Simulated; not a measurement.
# ErB6, r2SCAN: a self-consistent calculation at fixed positions

Program: an electronic-structure code (development build), plane waves with its own PAW datasets. The cell is strained, with displaced atoms. It was generated, and needn't be a real material.

## Input

Lengths are in Å, energies in eV and positions fractional. Keys for the starting density, mixing and convergence are left out.

```yaml
crystal:
  lattice:
    - [4.157249, 0.008249, 0.007087]
    - [0.008249, 4.179439, -0.011201]
    - [0.007087, -0.011201, 4.167801]
  atoms:
    - { symbol: Er, position: [0.010204, 0.99763, 0.987693] }
    - { symbol: B, position: [0.479085, 0.516878, 0.194576] }
    - { symbol: B, position: [0.509819, 0.511421, 0.790767] }
    - { symbol: B, position: [0.20804, 0.500126, 0.48003] }
    - { symbol: B, position: [0.78355, 0.50258, 0.526582] }
    - { symbol: B, position: [0.48245, 0.21728, 0.48946] }
    - { symbol: B, position: [0.488519, 0.789694, 0.500957] }
kpoints:
  mp_grid: { grid: [4, 4, 4], shift: [0.5, 0.0, 0.5] }
magnetization:
  spin_polarized: false
scf:
  occupations: { method: cold, width: 0.2084 }
hamiltonian:
  pseudopotentials: { kind: paw }
  xc: r2scan
basis:
  ecutwfc: 500
```

## Result

- Free energy: -13038.6264 eV per cell, -1862.6609 eV per atom (its zero depends on the PAW datasets)
- Energy extrapolated to zero smearing: -13038.5809 eV per cell
- Valence electrons: 40
- k-points at the start of the run: 32
- Spin: not polarised

Electrons near each atom are the smooth valence density's integral over a sphere (radii in Å: Er 1.40, B 1.15). The spheres may overlap, only waves up to 11 Å⁻¹ are summed, and the values aren't ionic charges.

| Atom | Electrons |
|---|---|
| Er 1 | 19.86 |
| B 2 | 3.61 |
| B 3 | 3.75 |
| B 4 | 3.72 |
| B 5 | 3.61 |
| B 6 | 3.58 |
| B 7 | 3.67 |

Long-wave Fourier components of the smooth valence density, as its integral over the cell times exp(-iG·r), in electrons:

| h k l | d, Å | Re | Im |
|---|---|---|---|
| 0 1 0 | 4.179 | 9.92 | 0.65 |
| 0 0 1 | 4.168 | 10.2 | 1.36 |
| 1 0 0 | 4.157 | 9.95 | -1.61 |
| 0 1 -1 | 2.959 | 15.8 | -0.69 |
| 1 1 0 | 2.953 | 15.8 | -0.94 |
| 1 0 1 | 2.948 | 15.0 | 0.45 |
| 0 1 1 | 2.943 | 15.5 | 1.26 |
| 1 -1 0 | 2.942 | 15.9 | -0.88 |
| 1 0 -1 | 2.938 | 16.1 | -1.85 |
| 1 1 -1 | 2.411 | 13.3 | -1.60 |
| 1 -1 1 | 2.410 | 14.3 | 0.17 |
| 1 1 1 | 2.408 | 14.5 | 0.41 |
| 1 -1 -1 | 2.396 | 13.2 | -1.88 |
| 0 2 0 | 2.090 | 12.2 | 0.12 |

This state isn't known to be the ground state.
